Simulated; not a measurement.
# F5BaPb, r2SCAN: a self-consistent calculation at fixed positions

Program: an electronic-structure code (development build), plane waves with its own PAW datasets. The cell is a crystal's, with a point defect. It was generated, and needn't be a real material.

## Input

Lengths are in Å, energies in eV and positions fractional. Keys for the starting density, mixing and convergence are left out.

```yaml
crystal:
  lattice:
    - [5.070247, 0.040225, -0.051494]
    - [-0.563033, 5.03331, -0.003649]
    - [-0.659024, -0.694488, 4.930359]
  atoms:
    - { symbol: F, position: [0.281889, 0.284315, 0.915623] }
    - { symbol: F, position: [0.910077, 0.278614, 0.289473] }
    - { symbol: F, position: [0.276258, 0.878982, 0.265059] }
    - { symbol: F, position: [0.679802, 0.708919, 0.119496] }
    - { symbol: F, position: [0.716343, 0.165796, 0.690064] }
    - { symbol: Ba, position: [0.474622, 0.458421, 0.420349] }
    - { symbol: Pb, position: [0.977069, 0.994365, 0.008138] }
kpoints:
  mp_grid: { grid: [4, 4, 4], shift: [0.0, 0.0, 0.0] }
magnetization:
  spin_polarized: false
scf:
  occupations: { method: tetrahedron }
  lower_state_search: "off"
hamiltonian:
  pseudopotentials: { kind: paw }
  xc: r2scan
basis:
  ecutwfc: 500
```

## Result

- Free energy: -21938.8447 eV per cell, -3134.1207 eV per atom (its zero depends on the PAW datasets)
- Valence electrons: 59
- k-points at the start of the run: 36
- Spin: not polarised

Electrons near each atom are the smooth valence density's integral over a sphere (radii in Å: F 0.96, Ba 1.40, Pb 1.40). The spheres may overlap, only waves up to 11 Å⁻¹ are summed, and the values aren't ionic charges.

| Atom | Electrons |
|---|---|
| F 1 | 6.72 |
| F 2 | 6.78 |
| F 3 | 6.75 |
| F 4 | 6.73 |
| F 5 | 6.70 |
| Ba 6 | 7.38 |
| Pb 7 | 12.20 |

Long-wave Fourier components of the smooth valence density, as its integral over the cell times exp(-iG·r), in electrons:

| h k l | d, Å | Re | Im |
|---|---|---|---|
| 0 1 0 | 4.988 | 8.20 | -8.95 |
| 1 0 0 | 4.981 | 3.10 | 3.47 |
| 0 0 1 | 4.922 | 10.8 | -11.4 |
| 1 0 -1 | 3.813 | 11.5 | 0.55 |
| 0 1 -1 | 3.779 | -0.33 | 1.87 |
| 1 -1 0 | 3.764 | 11.0 | 4.38 |
| 1 1 0 | 3.326 | 11.7 | -4.47 |
| 0 1 1 | 3.281 | 17.4 | 4.82 |
| 1 0 1 | 3.255 | 6.16 | -3.92 |
| 1 1 -1 | 3.051 | 10.6 | 2.59 |
| 1 -1 -1 | 3.008 | 16.8 | 0.27 |
| 1 -1 1 | 2.971 | 15.9 | 0.78 |
| 1 1 1 | 2.532 | -19.0 | -2.23 |
| 0 2 0 | 2.494 | -7.40 | 3.65 |

This state isn't known to be the ground state.
